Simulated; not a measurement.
# Dy2Cs2Cd2Se6, a composed functional: a self-consistent calculation at fixed positions

Program: an electronic-structure code (development build), plane waves with its own PAW datasets. The cell is a slab in vacuum. It was generated, and needn't be a real material.

## Input

Lengths are in Å, energies in eV and positions fractional. Keys for the starting density, mixing and convergence are left out.

```yaml
crystal:
  lattice:
    - [11.109186, 0.0, 0.0]
    - [-0.000361, -8.210824, 0.0]
    - [0.0, 0.0, 12.866391]
  atoms:
    - { symbol: Dy, position: [0.001429, 0.109419, 0.266595] }
    - { symbol: Dy, position: [0.503847, 0.112792, 0.265565] }
    - { symbol: Cs, position: [0.748179, 0.599484, 0.185864] }
    - { symbol: Cs, position: [0.254795, 0.494485, 0.029907] }
    - { symbol: Cd, position: [0.752739, 0.129151, 0.097287] }
    - { symbol: Cd, position: [0.250613, 0.966377, 0.122551] }
    - { symbol: Se, position: [0.953478, 0.266477, 0.073723] }
    - { symbol: Se, position: [0.457422, 0.817157, 0.148499] }
    - { symbol: Se, position: [0.046189, 0.820242, 0.144529] }
    - { symbol: Se, position: [0.544798, 0.2757, 0.06912] }
    - { symbol: Se, position: [0.749516, 0.004601, 0.288527] }
    - { symbol: Se, position: [0.252807, 0.227772, 0.24803] }
kpoints:
  mp_grid: { grid: [2, 3, 1], shift: [0.5, 0.0, 0.0] }
magnetization:
  spin_polarized: false
scf:
  occupations: { method: gaussian, width: 0.0281 }
  lower_state_search: "off"
hamiltonian:
  pseudopotentials: { kind: paw }
  xc: { exchange: { b88: 0.6, rpbe: 0.4 }, correlation: lyp }
basis:
  ecutwfc: 420
```

## Result

- Free energy: -82012.4677 eV per cell, -6834.3723 eV per atom (its zero depends on the PAW datasets)
- Energy extrapolated to zero smearing: -82012.4477 eV per cell
- Valence electrons: 194
- k-points at the start of the run: 3
- Spin: not polarised

Electrons near each atom are the smooth valence density's integral over a sphere (radii in Å: Dy 1.40, Cs 1.40, Cd 1.40, Se 1.40). The spheres may overlap, only waves up to 11 Å⁻¹ are summed, and the values aren't ionic charges.

| Atom | Electrons |
|---|---|
| Dy 1 | 17.78 |
| Dy 2 | 17.78 |
| Cs 3 | 6.68 |
| Cs 4 | 6.67 |
| Cd 5 | 18.76 |
| Cd 6 | 18.73 |
| Se 7 | 14.98 |
| Se 8 | 14.93 |
| Se 9 | 14.94 |
| Se 10 | 14.93 |
| Se 11 | 15.04 |
| Se 12 | 15.01 |

Long-wave Fourier components of the smooth valence density, as the integral over the cell of the density times exp(-iG·r), in electrons:

| h k l | d, Å | Re | Im |
|---|---|---|---|
| 0 0 1 | 12.866 | 81.4 | -142 |
| 1 0 0 | 11.109 | -0.56 | 0.56 |
| 1 0 1 | 8.409 | -0.22 | -3.38 |
| 1 0 -1 | 8.409 | -0.08 | -3.89 |
| 0 1 0 | 8.211 | 71.8 | -47.0 |
| 0 1 1 | 6.921 | -18.5 | -79.8 |
| 0 1 -1 | 6.921 | 42.0 | 50.0 |
| 1 -1 0 | 6.603 | -12.8 | 4.54 |
| 1 1 0 | 6.603 | 16.0 | 4.54 |
| 0 0 2 | 6.433 | -43.4 | -80.4 |
| 1 -1 1 | 5.875 | -20.8 | -3.63 |
| 1 -1 -1 | 5.875 | -22.7 | -6.21 |
| 1 1 1 | 5.875 | 24.4 | -7.39 |
| 1 1 -1 | 5.875 | 24.0 | -2.07 |

A later search on this cell and these settings reached a state 1.6 meV per atom lower, so the state above isn't the ground state. Spin polarisation was switched off, and a magnetic state may lie much lower.
